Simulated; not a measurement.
# NiF6Pt, r2SCAN: a self-consistent calculation at fixed positions

Program: an electronic-structure code (development build), plane waves with its own PAW datasets. The cell matches entry 1536617 of the Crystallography Open Database, at 0.987 times its volume per atom.

## Input

Lengths are in Å, energies in eV and positions fractional. Keys for the starting density, mixing and convergence are left out.

```yaml
crystal:
  lattice:
    - [2.45419993, 1.41693457, 4.54002097]
    - [-2.45419993, 1.41693457, 4.54002097]
    - [0.0, -2.83386914, 4.54002097]
  atoms:
    - { symbol: Ni, position: [0.5, 0.5, 0.5] }
    - { symbol: F, position: [0.242, 0.627, 0.882] }
    - { symbol: F, position: [0.882, 0.242, 0.627] }
    - { symbol: F, position: [0.627, 0.882, 0.242] }
    - { symbol: F, position: [0.758, 0.373, 0.118] }
    - { symbol: F, position: [0.118, 0.758, 0.373] }
    - { symbol: F, position: [0.373, 0.118, 0.758] }
    - { symbol: Pt, position: [0.0, 0.0, 0.0] }
kpoints:
  mp_grid: { grid: [5, 5, 5], shift: [0.0, 0.0, 0.0] }
magnetization:
  spin_polarized: true
scf:
  occupations: { method: fermi_dirac }
hamiltonian:
  pseudopotentials: { kind: paw }
  xc: r2scan
basis:
  ecutwfc: 500
```

## Result

- Free energy: -23237.5306 eV per cell, -2904.6913 eV per atom (its zero depends on the PAW datasets)
- Energy extrapolated to zero smearing: -23237.5306 eV per cell
- Valence electrons: 78
- k-points at the start of the run: 23
- Spin: collinear
- Total spin moment of the cell: about 2.0 μB

Electrons near each atom are the smooth valence density's integral over a sphere (radii in Å: Ni 1.38, F 0.96, Pt 1.40). The spheres may overlap, only waves up to 11 Å⁻¹ are summed, and the values aren't ionic charges. The spin moments are the program's own, from other spheres that don't overlap.

| Atom | Electrons | Spin moment, μB |
|---|---|---|
| Ni 1 | 17.88 | 1.69 |
| F 2 | 6.80 | 0.03 |
| F 3 | 6.80 | 0.03 |
| F 4 | 6.80 | 0.03 |
| F 5 | 6.80 | 0.03 |
| F 6 | 6.80 | 0.03 |
| F 7 | 6.80 | 0.03 |
| Pt 8 | 18.00 | 0.04 |

Long-wave Fourier components of the smooth valence density, as its integral over the cell times exp(-iG·r), in electrons:

| h k l | d, Å | Re | Im |
|---|---|---|---|
| 1 1 1 | 4.540 | -1.36 | 0.00 |
| 0 0 1 | 4.058 | -0.80 | 0.00 |
| 0 1 0 | 4.058 | -0.80 | 0.00 |
| 1 0 0 | 4.058 | -0.80 | 0.00 |
| 1 1 0 | 3.606 | 31.1 | 0.00 |
| 0 1 1 | 3.606 | 31.1 | 0.00 |
| 1 0 1 | 3.606 | 31.1 | 0.00 |
| 1 2 1 | 2.658 | 18.0 | 0.00 |
| 2 1 1 | 2.658 | 18.0 | 0.00 |
| 1 1 2 | 2.658 | 18.0 | 0.00 |
| 0 1 -1 | 2.454 | 7.10 | 0.00 |
| 1 0 -1 | 2.454 | 7.10 | 0.00 |
| 1 -1 0 | 2.454 | 7.10 | 0.00 |
| 2 2 1 | 2.293 | -4.43 | 0.00 |

This state isn't known to be the ground state.
